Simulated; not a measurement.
# HgO6Ba2Nb, PBE: a self-consistent calculation at fixed positions

Program: an electronic-structure code (development build), plane waves with its own PAW datasets. The cell is a known structure type with other elements put in, then strained and with its atoms displaced. It was generated, and needn't be a real material.

## Input

Lengths are in Å, energies in eV and positions fractional. Keys for the starting density, mixing and convergence are left out.

```yaml
crystal:
  lattice:
    - [0.123465, 4.125329, 4.19541]
    - [4.281526, -0.068121, 4.386996]
    - [4.188014, 4.223402, 0.025392]
  atoms:
    - { symbol: Hg, position: [0.028843, 0.947588, 0.008961] }
    - { symbol: O, position: [0.729142, 0.231394, 0.292853] }
    - { symbol: O, position: [0.263475, 0.794928, 0.205448] }
    - { symbol: O, position: [0.260206, 0.735757, 0.722423] }
    - { symbol: O, position: [0.748132, 0.249224, 0.739672] }
    - { symbol: O, position: [0.249334, 0.275429, 0.742357] }
    - { symbol: O, position: [0.735654, 0.770937, 0.292877] }
    - { symbol: Ba, position: [0.249989, 0.263908, 0.260647] }
    - { symbol: Ba, position: [0.735279, 0.757867, 0.747753] }
    - { symbol: Nb, position: [0.509739, 0.507037, 0.493128] }
kpoints:
  mp_grid: { grid: [4, 4, 4], shift: [0.0, 0.0, 0.5] }
magnetization:
  spin_polarized: false
scf:
  occupations: { method: fermi_dirac }
  lower_state_search: "off"
hamiltonian:
  pseudopotentials: { kind: paw }
  xc: pbe
basis:
  ecutwfc: 420
```

## Result

- Free energy: -33673.4591 eV per cell, -3367.3459 eV per atom (its zero depends on the PAW datasets)
- Energy extrapolated to zero smearing: -33673.4049 eV per cell
- Valence electrons: 89
- k-points at the start of the run: 32
- Spin: not polarised

Electrons near each atom are the smooth valence density's integral over a sphere (radii in Å: Hg 1.40, O 0.95, Ba 1.40, Nb 1.40). The spheres may overlap, only waves up to 11 Å⁻¹ are summed, and the values aren't ionic charges.

| Atom | Electrons |
|---|---|
| Hg 1 | 19.12 |
| O 2 | 5.63 |
| O 3 | 5.74 |
| O 4 | 5.73 |
| O 5 | 5.61 |
| O 6 | 5.59 |
| O 7 | 5.68 |
| Ba 8 | 7.36 |
| Ba 9 | 7.38 |
| Nb 10 | 11.68 |

Long-wave Fourier components of the smooth valence density, as its integral over the cell times exp(-iG·r), in electrons:

| h k l | d, Å | Re | Im |
|---|---|---|---|
| 0 1 0 | 5.005 | 7.17 | 5.47 |
| 1 1 1 | 4.902 | 6.95 | 1.62 |
| 0 0 1 | 4.861 | 3.18 | -0.75 |
| 1 0 0 | 4.714 | 3.79 | -2.35 |
| 1 1 0 | 4.272 | 23.0 | 2.25 |
| 1 0 1 | 4.206 | 23.2 | -6.25 |
| 0 1 1 | 4.169 | 22.9 | 2.26 |
| 1 2 1 | 3.063 | 16.5 | 3.80 |
| 0 1 -1 | 3.058 | 16.9 | 8.24 |
| 1 1 2 | 2.974 | 16.5 | -4.81 |
| 1 -1 0 | 2.948 | 14.8 | -3.90 |
| 2 1 1 | 2.940 | 16.3 | 0.99 |
| 1 0 -1 | 2.909 | 16.4 | -5.60 |
| 1 2 0 | 2.631 | 8.74 | 5.12 |

This state isn't known to be the ground state.
